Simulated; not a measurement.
# TiSe2, r2SCAN with spin-orbit coupling: a self-consistent calculation at fixed positions

Program: an electronic-structure code (development build), plane waves with its own PAW datasets. The cell is a known structure type with other elements put in, then strained and with its atoms displaced. It was generated, and needn't be a real material.

## Input

Lengths are in Å, energies in eV and positions fractional. Keys for the starting density, mixing and convergence are left out.

```yaml
crystal:
  lattice:
    - [3.565665, 0.007004, -0.006345]
    - [-1.776767, 3.085463, -0.001305]
    - [-0.010998, -0.008963, 6.196437]
  atoms:
    - { symbol: Ti, position: [0.020879, 0.027365, 0.98918], spin: 1, spin_axis: [-0.00177, -0.00145, 1.0] }
    - { symbol: Se, position: [0.334236, 0.666485, 0.24107] }
    - { symbol: Se, position: [0.66497, 0.349466, 0.749872] }
kpoints:
  mp_grid: { grid: [6, 6, 3], shift: [0.0, 0.0, 0.0] }
magnetization:
  noncollinear: true
  spin_orbit: true
scf:
  occupations: { method: fermi_dirac }
hamiltonian:
  pseudopotentials: { kind: paw_fr }
  xc: r2scan
basis:
  ecutwfc: 500
```

## Result

- Free energy: -13457.1662 eV per cell, -4485.7221 eV per atom (its zero depends on the PAW datasets)
- Energy extrapolated to zero smearing: -13457.1522 eV per cell
- Valence electrons: 44
- k-points at the start of the run: 108
- Spin: spinor wavefunctions, with every site's spin moment under 0.01 μB

Electrons near each atom are the smooth valence density's integral over a sphere (radii in Å: Ti 1.40, Se 1.40). The spheres may overlap, only waves up to 11 Å⁻¹ are summed, and the values aren't ionic charges.

| Atom | Electrons |
|---|---|
| Ti 1 | 10.92 |
| Se 2 | 15.09 |
| Se 3 | 15.15 |

Long-wave Fourier components of the smooth valence density, as the integral over the cell of the density times exp(-iG·r), in electrons:

| h k l | d, Å | Re | Im |
|---|---|---|---|
| 0 0 1 | 6.196 | 11.1 | 0.71 |
| 0 0 2 | 3.098 | -14.8 | -0.26 |
| 1 0 0 | 3.093 | -3.97 | -1.00 |
| 0 1 0 | 3.089 | -4.82 | -0.67 |
| 1 -1 0 | 3.083 | -2.58 | -0.23 |
| 1 0 -1 | 2.773 | 24.1 | -1.78 |
| 0 1 -1 | 2.768 | -11.1 | -0.23 |
| 1 0 1 | 2.763 | -11.4 | -1.00 |
| 1 -1 -1 | 2.762 | -12.0 | -0.64 |
| 0 1 1 | 2.761 | 23.6 | -1.07 |
| 1 -1 1 | 2.758 | 24.7 | 2.19 |
| 1 0 -2 | 2.194 | 14.7 | -1.91 |
| 0 1 -2 | 2.191 | 13.4 | -2.52 |
| 1 -1 -2 | 2.187 | 11.9 | -0.53 |

This state isn't known to be the ground state.
